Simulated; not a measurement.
# Al10H2, r2SCAN: a self-consistent calculation at fixed positions

Program: an electronic-structure code (development build), plane waves with its own PAW datasets. The cell is a known structure type with other elements put in, at an estimated volume. It was generated, and needn't be a real material.

## Input

Lengths are in Å, energies in eV and positions fractional. Keys for the starting density, mixing and convergence are left out.

```yaml
crystal:
  lattice:
    - [4.691717, 0.0, 0.0]
    - [-2.345858, 4.063149, 0.0]
    - [0.0, 0.0, 8.462665]
  atoms:
    - { symbol: Al, position: [0.333, 0.333, 0.25] }
    - { symbol: Al, position: [0.0, 0.333, 0.75] }
    - { symbol: Al, position: [0.667, 0.0, 0.25] }
    - { symbol: Al, position: [0.667, 0.667, 0.75] }
    - { symbol: Al, position: [0.0, 0.667, 0.25] }
    - { symbol: Al, position: [0.333, 0.0, 0.75] }
    - { symbol: Al, position: [0.0, 0.0, 0.0] }
    - { symbol: Al, position: [0.0, 0.0, 0.5] }
    - { symbol: H, position: [0.3333, 0.6667, 0.5] }
    - { symbol: H, position: [0.6666, 0.3333, 0.0] }
    - { symbol: Al, position: [0.3333, 0.6667, 0.0] }
    - { symbol: Al, position: [0.6666, 0.3333, 0.5] }
kpoints:
  mp_grid: { grid: [5, 5, 2], shift: [0.0, 0.0, 0.0] }
magnetization:
  spin_polarized: false
scf:
  occupations: { method: gaussian, width: 0.0696 }
  lower_state_search: "off"
hamiltonian:
  pseudopotentials: { kind: paw }
  xc: r2scan
total_charge: 1
basis:
  ecutwfc: 500
```

## Result

- Free energy: -5439.4057 eV per cell, -453.2838 eV per atom (its zero depends on the PAW datasets)
- Energy extrapolated to zero smearing: -5439.4019 eV per cell
- Valence electrons: 31
- k-points at the start of the run: 18
- Spin: not polarised

Electrons near each atom are the smooth valence density's integral over a sphere (radii in Å: Al 1.40, H 0.66). The spheres may overlap, only waves up to 11 Å⁻¹ are summed, and the values aren't ionic charges.

| Atom | Electrons |
|---|---|
| Al 1 | 2.31 |
| Al 2 | 2.31 |
| Al 3 | 2.31 |
| Al 4 | 2.31 |
| Al 5 | 2.31 |
| Al 6 | 2.31 |
| Al 7 | 2.29 |
| Al 8 | 2.29 |
| H 9 | 0.50 |
| H 10 | 0.50 |
| Al 11 | 2.26 |
| Al 12 | 2.26 |

Long-wave Fourier components of the smooth valence density, as its integral over the cell times exp(-iG·r), in electrons:

| h k l | d, Å | Re | Im |
|---|---|---|---|
| 0 0 2 | 4.231 | -1.05 | 0.00 |
| 0 1 0 | 4.063 | 0.48 | 0.00 |
| 1 0 0 | 4.063 | 0.48 | 0.00 |
| 1 -1 0 | 4.063 | 0.48 | 0.00 |
| 0 1 1 | 3.663 | 0.00 | 0.40 |
| 0 1 -1 | 3.663 | 0.00 | 0.40 |
| 1 0 1 | 3.663 | 0.00 | -0.40 |
| 1 0 -1 | 3.663 | 0.00 | -0.40 |
| 1 -1 1 | 3.663 | 0.00 | 0.40 |
| 1 -1 -1 | 3.663 | 0.00 | 0.40 |
| 0 1 2 | 2.931 | -0.23 | 0.00 |
| 0 1 -2 | 2.931 | -0.23 | 0.00 |
| 1 0 2 | 2.931 | -0.23 | 0.00 |
| 1 0 -2 | 2.931 | -0.23 | 0.00 |

This state isn't known to be the ground state.
